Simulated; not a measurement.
# YB2Ru3, HSE06: a self-consistent calculation at fixed positions

Program: an electronic-structure code (development build), plane waves with its own PAW datasets. The cell matches entry 1510826 of the Crystallography Open Database, at 1.047 times its volume per atom.

## Input

Lengths are in Å, energies in eV and positions fractional. Keys for the starting density, mixing and convergence are left out.

```yaml
crystal:
  lattice:
    - [5.56606, 0.0, 0.0]
    - [-2.78303, 4.820354, 0.0]
    - [0.0, 0.0, 3.074992]
  atoms:
    - { symbol: "Y", position: [0.0, 0.0, 0.0] }
    - { symbol: B, position: [0.3333, 0.6667, 0.0] }
    - { symbol: B, position: [0.6666, 0.3333, 0.0] }
    - { symbol: Ru, position: [0.5, 0.0, 0.5], spin: 2.0 }
    - { symbol: Ru, position: [0.5, 0.5, 0.5], spin: -2.0 }
    - { symbol: Ru, position: [0.0, 0.5, 0.5], spin: 2.0 }
kpoints:
  mp_grid: { grid: [4, 4, 6], shift: [0, 0, 0] }
magnetization:
  spin_polarized: true
scf:
  occupations: { method: gaussian, width: 0.0232 }
hamiltonian:
  pseudopotentials: { kind: paw }
  xc: hse06
basis:
  ecutwfc: 420
```

## Result

- Free energy: -21807.3348 eV per cell, -3634.5558 eV per atom (its zero depends on the PAW datasets)
- Energy extrapolated to zero smearing: -21807.3348 eV per cell
- Valence electrons: 65
- k-points at the start of the run: 40
- Spin: collinear
- Total spin moment of the cell: about 1.2 μB

Electrons near each atom are the smooth valence density's integral over a sphere (radii in Å: Y 1.40, B 1.15, Ru 1.40). The spheres may overlap, only waves up to 11 Å⁻¹ are summed, and the values aren't ionic charges. The spin moments are the program's own, from other spheres that don't overlap.

| Atom | Electrons | Spin moment, μB |
|---|---|---|
| Y 1 | 8.84 | -0.11 |
| B 2 | 3.02 | -0.03 |
| B 3 | 3.02 | -0.03 |
| Ru 4 | 15.42 | 0.41 |
| Ru 5 | 15.42 | 0.41 |
| Ru 6 | 15.42 | 0.41 |

Long-wave Fourier components of the smooth valence density, as its integral over the cell times exp(-iG·r), in electrons:

| h k l | d, Å | Re | Im |
|---|---|---|---|
| 0 1 0 | 4.820 | -7.34 | 0.00 |
| 1 0 0 | 4.820 | -7.35 | 0.00 |
| 1 -1 0 | 4.820 | -7.35 | 0.00 |
| 0 0 1 | 3.075 | -21.4 | 0.00 |
| 1 1 0 | 2.783 | -2.07 | 0.00 |
| 1 -2 0 | 2.783 | -2.07 | 0.00 |
| 2 -1 0 | 2.783 | -2.07 | 0.00 |
| 0 1 1 | 2.592 | 11.6 | 0.00 |
| 0 1 -1 | 2.592 | 11.6 | 0.00 |
| 1 0 1 | 2.592 | 11.6 | 0.00 |
| 1 0 -1 | 2.592 | 11.6 | 0.00 |
| 1 -1 1 | 2.592 | 11.6 | 0.00 |
| 1 -1 -1 | 2.592 | 11.6 | 0.00 |
| 0 2 0 | 2.410 | 25.7 | 0.00 |

This state isn't known to be the ground state.
